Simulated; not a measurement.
# PdTe2, r2SCAN: a self-consistent calculation at fixed positions

Program: an electronic-structure code (development build), plane waves with its own PAW datasets. The cell matches entry 1539191 of the Crystallography Open Database, at 0.966 times its volume per atom.

## Input

Lengths are in Å, energies in eV and positions fractional. Keys for the starting density, mixing and convergence are left out.

```yaml
crystal:
  lattice:
    - [3.98166211, 0.0, 0.0]
    - [-1.99083106, 3.44822021, 0.0]
    - [0.0, 0.0, 5.05912281]
  atoms:
    - { symbol: Pd, position: [0.0, 0.0, 0.0] }
    - { symbol: Te, position: [0.3333, 0.6667, 0.25] }
    - { symbol: Te, position: [0.6667, 0.3333, 0.75] }
kpoints:
  mp_grid: { grid: [5, 5, 4], shift: [0.0, 0.0, 0.5] }
magnetization:
  spin_polarized: false
scf:
  occupations: { method: gaussian, width: 0.2 }
  lower_state_search: "off"
hamiltonian:
  pseudopotentials: { kind: paw }
  xc: r2scan
basis:
  ecutwfc: 500
```

## Result

- Free energy: -20976.2148 eV per cell, -6992.0716 eV per atom (its zero depends on the PAW datasets)
- Energy extrapolated to zero smearing: -20976.2049 eV per cell
- Valence electrons: 50
- k-points at the start of the run: 30
- Spin: not polarised

Electrons near each atom are the smooth valence density's integral over a sphere (radii in Å: Pd 1.40, Te 1.40). The spheres may overlap, only waves up to 11 Å⁻¹ are summed, and the values aren't ionic charges.

| Atom | Electrons |
|---|---|
| Pd 1 | 17.64 |
| Te 2 | 14.16 |
| Te 3 | 14.16 |

Long-wave Fourier components of the smooth valence density, as its integral over the cell times exp(-iG·r), in electrons:

| h k l | d, Å | Re | Im |
|---|---|---|---|
| 0 0 1 | 5.059 | 15.2 | 0.00 |
| 1 -1 0 | 3.448 | 2.41 | 0.00 |
| 0 1 0 | 3.448 | 2.42 | 0.00 |
| 1 0 0 | 3.448 | 2.42 | 0.00 |
| 1 -1 1 | 2.849 | 26.6 | 0.00 |
| 1 -1 -1 | 2.849 | -4.32 | 0.00 |
| 0 1 1 | 2.849 | 26.6 | 0.00 |
| 0 1 -1 | 2.849 | -4.33 | 0.00 |
| 1 0 1 | 2.849 | -4.33 | 0.00 |
| 1 0 -1 | 2.849 | 26.6 | 0.00 |
| 0 0 2 | 2.530 | -5.91 | 0.00 |
| 1 -1 2 | 2.040 | 13.7 | 0.00 |
| 1 -1 -2 | 2.040 | 13.7 | 0.00 |
| 0 1 2 | 2.040 | 13.7 | 0.00 |

This state isn't known to be the ground state.
